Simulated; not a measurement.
# LuY2O4, a composed functional: a self-consistent calculation at fixed positions

Program: an electronic-structure code (development build), plane waves with its own PAW datasets. The cell is a known structure type with other elements put in, then strained and with its atoms displaced. It was generated, and needn't be a real material.

## Input

Lengths are in Å, energies in eV and positions fractional. Keys for the starting density, mixing and convergence are left out.

```yaml
crystal:
  lattice:
    - [3.802379, 0.147909, -0.001626]
    - [-1.773096, 3.201329, 0.036951]
    - [-0.089378, -2.081319, 9.364609]
  atoms:
    - { symbol: Lu, position: [0.962646, 0.978766, 0.004246] }
    - { symbol: "Y", position: [0.259987, 0.441089, 0.642984] }
    - { symbol: "Y", position: [0.799433, 0.575054, 0.357823] }
    - { symbol: O, position: [0.116129, 0.251215, 0.396059] }
    - { symbol: O, position: [0.882423, 0.751211, 0.610738] }
    - { symbol: O, position: [0.29735, 0.592128, 0.870528] }
    - { symbol: O, position: [0.738984, 0.44882, 0.120723] }
kpoints:
  mp_grid: { grid: [5, 6, 2], shift: [0.5, 0.5, 0.5] }
magnetization:
  spin_polarized: false
scf:
  occupations: { method: fermi_dirac }
  lower_state_search: "off"
hamiltonian:
  pseudopotentials: { kind: paw }
  xc: { exchange: r2scan, correlation: pbesol }
basis:
  ecutwfc: 500
```

## Result

- Free energy: -24781.6203 eV per cell, -3540.2315 eV per atom (its zero depends on the PAW datasets)
- Energy extrapolated to zero smearing: -24781.5823 eV per cell
- Valence electrons: 71
- k-points at the start of the run: 30
- Spin: not polarised

Electrons near each atom are the smooth valence density's integral over a sphere (radii in Å: Lu 1.40, Y 1.40, O 0.95). The spheres may overlap, only waves up to 11 Å⁻¹ are summed, and the values aren't ionic charges.

| Atom | Electrons |
|---|---|
| Lu 1 | 22.64 |
| Y 2 | 9.13 |
| Y 3 | 9.12 |
| O 4 | 5.81 |
| O 5 | 5.80 |
| O 6 | 5.68 |
| O 7 | 5.70 |

Long-wave Fourier components of the smooth valence density, as its integral over the cell times exp(-iG·r), in electrons:

| h k l | d, Å | Re | Im |
|---|---|---|---|
| 0 0 1 | 9.387 | 10.4 | -0.17 |
| 0 0 2 | 4.694 | 19.8 | -1.16 |
| 1 0 0 | 3.377 | 24.7 | 4.19 |
| 1 0 -1 | 3.296 | -1.89 | 7.54 |
| 0 1 -1 | 3.237 | 23.4 | 3.31 |
| 0 1 0 | 3.198 | -1.30 | 4.03 |
| 1 -1 0 | 3.160 | 24.6 | 1.41 |
| 0 0 3 | 3.129 | 24.9 | -2.30 |
| 1 -1 1 | 3.089 | -1.38 | 2.37 |
| 1 0 1 | 3.071 | 20.4 | 1.88 |
| 0 1 -2 | 2.939 | 17.8 | 1.78 |
| 1 -1 -1 | 2.908 | 18.0 | 0.99 |
| 1 0 -2 | 2.897 | 12.4 | 4.38 |
| 0 1 1 | 2.853 | 11.5 | 2.30 |

This state isn't known to be the ground state.
